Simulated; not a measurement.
# Sn4Lu2Au2, PBE: a self-consistent calculation at fixed positions

Program: an electronic-structure code (development build), plane waves with its own PAW datasets. The cell is a known structure type with other elements put in, then strained and with its atoms displaced. It was generated, and needn't be a real material.

## Input

Lengths are in Å, energies in eV and positions fractional. Keys for the starting density, mixing and convergence are left out.

```yaml
crystal:
  lattice:
    - [4.503882, 0.042062, -0.132774]
    - [0.042062, 4.255414, -0.028595]
    - [-0.284445, -0.061259, 9.612763]
  atoms:
    - { symbol: Sn, position: [0.250474, 0.222978, 0.809033] }
    - { symbol: Sn, position: [0.754796, 0.733776, 0.179269] }
    - { symbol: Lu, position: [0.743685, 0.742076, 0.760792] }
    - { symbol: Lu, position: [0.26729, 0.252204, 0.246067] }
    - { symbol: Sn, position: [0.743466, 0.233897, 0.495409] }
    - { symbol: Sn, position: [0.249364, 0.771218, 0.492981] }
    - { symbol: Au, position: [0.724749, 0.249759, 0.009426] }
    - { symbol: Au, position: [0.275468, 0.745237, 0.002698] }
kpoints:
  mp_grid: { grid: [4, 4, 2], shift: [0.5, 0.5, 0.0] }
magnetization:
  spin_polarized: false
scf:
  occupations: { method: fermi_dirac }
  lower_state_search: "off"
hamiltonian:
  pseudopotentials: { kind: paw }
  xc: pbe
basis:
  ecutwfc: 420
```

## Result

- Free energy: -79863.5142 eV per cell, -9982.9393 eV per atom (its zero depends on the PAW datasets)
- Energy extrapolated to zero smearing: -79863.4356 eV per cell
- Valence electrons: 144
- k-points at the start of the run: 16
- Spin: not polarised

Electrons near each atom are the smooth valence density's integral over a sphere (radii in Å: Sn 1.40, Lu 1.40, Au 1.40). The spheres may overlap, only waves up to 11 Å⁻¹ are summed, and the values aren't ionic charges.

| Atom | Electrons |
|---|---|
| Sn 1 | 12.35 |
| Sn 2 | 12.44 |
| Lu 3 | 22.83 |
| Lu 4 | 22.86 |
| Sn 5 | 12.25 |
| Sn 6 | 12.26 |
| Au 7 | 18.00 |
| Au 8 | 17.97 |

Long-wave Fourier components of the smooth valence density, as its integral over the cell times exp(-iG·r), in electrons:

| h k l | d, Å | Re | Im |
|---|---|---|---|
| 0 0 1 | 9.600 | 22.4 | -2.00 |
| 0 0 2 | 4.800 | -4.00 | -0.05 |
| 1 0 0 | 4.497 | -7.97 | 0.07 |
| 0 1 0 | 4.255 | 1.41 | 0.00 |
| 1 0 -1 | 4.168 | 16.4 | 0.27 |
| 1 0 1 | 3.984 | -24.5 | 2.75 |
| 0 1 -1 | 3.908 | 18.8 | -0.09 |
| 0 1 1 | 3.872 | -24.0 | 3.27 |
| 1 0 -2 | 3.383 | -12.8 | 0.88 |
| 0 1 -2 | 3.203 | -5.50 | -0.69 |
| 0 0 3 | 3.200 | -13.5 | -6.18 |
| 1 0 2 | 3.190 | 8.69 | 0.95 |
| 0 1 2 | 3.165 | 9.89 | 2.74 |
| 1 1 0 | 3.120 | -10.8 | -0.96 |

This state isn't known to be the ground state.
